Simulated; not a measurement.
# Ge2KAl2, r2SCAN: a self-consistent calculation at fixed positions

Program: an electronic-structure code (development build), plane waves with its own PAW datasets. The cell is a known structure type with other elements put in, then strained and with its atoms displaced. It was generated, and needn't be a real material.

## Input

Lengths are in Å, energies in eV and positions fractional. Keys for the starting density, mixing and convergence are left out.

```yaml
crystal:
  lattice:
    - [0.078477, 3.998307, 0.009544]
    - [4.134448, 0.078477, 0.096623]
    - [1.951161, 2.023052, -6.667515]
  atoms:
    - { symbol: Ge, position: [0.368462, 0.374386, 0.282481] }
    - { symbol: Ge, position: [0.678603, 0.609305, 0.713022] }
    - { symbol: K, position: [0.005929, 0.001539, 0.97168] }
    - { symbol: Al, position: [0.767124, 0.246472, 0.497403] }
    - { symbol: Al, position: [0.239062, 0.720431, 0.499893] }
kpoints:
  mp_grid: { grid: [5, 5, 3], shift: [0.0, 0.0, 0.0] }
magnetization:
  spin_polarized: false
scf:
  occupations: { method: fermi_dirac }
  lower_state_search: "off"
hamiltonian:
  pseudopotentials: { kind: paw }
  xc: r2scan
basis:
  ecutwfc: 500
```

## Result

- Free energy: -11229.2993 eV per cell, -2245.8599 eV per atom (its zero depends on the PAW datasets)
- Energy extrapolated to zero smearing: -11229.2698 eV per cell
- Valence electrons: 43
- k-points at the start of the run: 38
- Spin: not polarised

Electrons near each atom are the smooth valence density's integral over a sphere (radii in Å: Ge 1.40, K 1.40, Al 1.40). The spheres may overlap, only waves up to 11 Å⁻¹ are summed, and the values aren't ionic charges.

| Atom | Electrons |
|---|---|
| Ge 1 | 13.16 |
| Ge 2 | 13.22 |
| K 3 | 7.85 |
| Al 4 | 2.32 |
| Al 5 | 2.35 |

Long-wave Fourier components of the smooth valence density, as its integral over the cell times exp(-iG·r), in electrons:

| h k l | d, Å | Re | Im |
|---|---|---|---|
| 0 0 1 | 6.715 | -2.28 | 1.26 |
| 0 1 0 | 3.999 | -10.6 | -0.93 |
| 0 1 1 | 3.896 | -4.81 | 0.32 |
| 1 0 0 | 3.834 | -6.01 | 1.60 |
| 1 0 1 | 3.827 | -9.21 | 2.87 |
| 0 0 2 | 3.358 | -12.1 | 1.43 |
| 0 1 -1 | 3.108 | 21.5 | -0.34 |
| 1 0 -1 | 2.986 | 22.6 | -3.99 |
| 1 0 2 | 2.976 | 21.4 | -0.45 |
| 0 1 2 | 2.967 | 23.0 | 3.12 |
| 1 1 1 | 2.928 | 23.1 | -1.03 |
| 1 -1 0 | 2.818 | 21.9 | -3.66 |
| 1 1 0 | 2.720 | 2.57 | 0.10 |
| 1 1 2 | 2.650 | -0.57 | 1.78 |

This state isn't known to be the ground state.
